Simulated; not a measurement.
# N6Cr2K2, r2SCAN: a self-consistent calculation at fixed positions

Program: an electronic-structure code (development build), plane waves with its own PAW datasets. The cell is a known structure type with other elements put in, at an estimated volume. It was generated, and needn't be a real material.

## Input

Lengths are in Å, energies in eV and positions fractional. Keys for the starting density, mixing and convergence are left out.

```yaml
crystal:
  lattice:
    - [-0.369478, 5.735217, 0.0]
    - [2.684504, 2.867608, 4.223019]
    - [2.684504, 2.867608, -4.223019]
  atoms:
    - { symbol: "N", position: [0.963, 0.239, 0.239] }
    - { symbol: "N", position: [0.037, 0.761, 0.761] }
    - { symbol: "N", position: [0.5, 0.2305, 0.7695] }
    - { symbol: "N", position: [0.5, 0.7695, 0.2305] }
    - { symbol: "N", position: [0.442, 0.278, 0.278] }
    - { symbol: "N", position: [0.558, 0.722, 0.722] }
    - { symbol: Cr, position: [0.5, 0.5, 0.5] }
    - { symbol: K, position: [0.0, 0.2516, 0.7484] }
    - { symbol: K, position: [0.0, 0.7484, 0.2516] }
    - { symbol: Cr, position: [0.5, 0.0, 0.0] }
kpoints:
  mp_grid: { grid: [4, 4, 4], shift: [0.0, 0.0, 0.0] }
magnetization:
  spin_polarized: false
scf:
  occupations: { method: cold, width: 0.1056 }
  lower_state_search: "off"
hamiltonian:
  pseudopotentials: { kind: paw }
  xc: r2scan
basis:
  ecutwfc: 500
```

## Result

- Free energy: -12150.5040 eV per cell, -1215.0504 eV per atom (its zero depends on the PAW datasets)
- Energy extrapolated to zero smearing: -12150.5063 eV per cell
- Valence electrons: 76
- k-points at the start of the run: 24
- Spin: not polarised

Electrons near each atom are the smooth valence density's integral over a sphere (radii in Å: N 1.02, Cr 1.40, K 1.40). The spheres may overlap, only waves up to 11 Å⁻¹ are summed, and the values aren't ionic charges.

| Atom | Electrons |
|---|---|
| N 1 | 4.50 |
| N 2 | 4.50 |
| N 3 | 4.50 |
| N 4 | 4.50 |
| N 5 | 4.56 |
| N 6 | 4.56 |
| Cr 7 | 13.87 |
| K 8 | 7.91 |
| K 9 | 7.91 |
| Cr 10 | 13.94 |

Long-wave Fourier components of the smooth valence density, as its integral over the cell times exp(-iG·r), in electrons:

| h k l | d, Å | Re | Im |
|---|---|---|---|
| 1 0 1 | 4.745 | -0.24 | 0.00 |
| 1 1 0 | 4.745 | -0.24 | 0.00 |
| 0 1 -1 | 4.223 | 17.5 | 0.00 |
| 1 0 0 | 4.189 | -16.9 | 0.00 |
| 1 1 1 | 3.928 | -16.3 | 0.00 |
| 1 1 -1 | 2.974 | -21.7 | 0.00 |
| 1 -1 1 | 2.974 | -21.7 | 0.00 |
| 1 0 2 | 2.876 | -20.9 | 0.00 |
| 1 2 0 | 2.876 | -20.9 | 0.00 |
| 2 1 1 | 2.868 | 22.7 | 0.00 |
| 0 1 1 | 2.863 | 21.6 | 0.00 |
| 1 2 -1 | 2.527 | 2.97 | 0.00 |
| 1 -1 2 | 2.527 | 2.97 | 0.00 |
| 0 1 -2 | 2.526 | -2.44 | 0.00 |

This state isn't known to be the ground state.
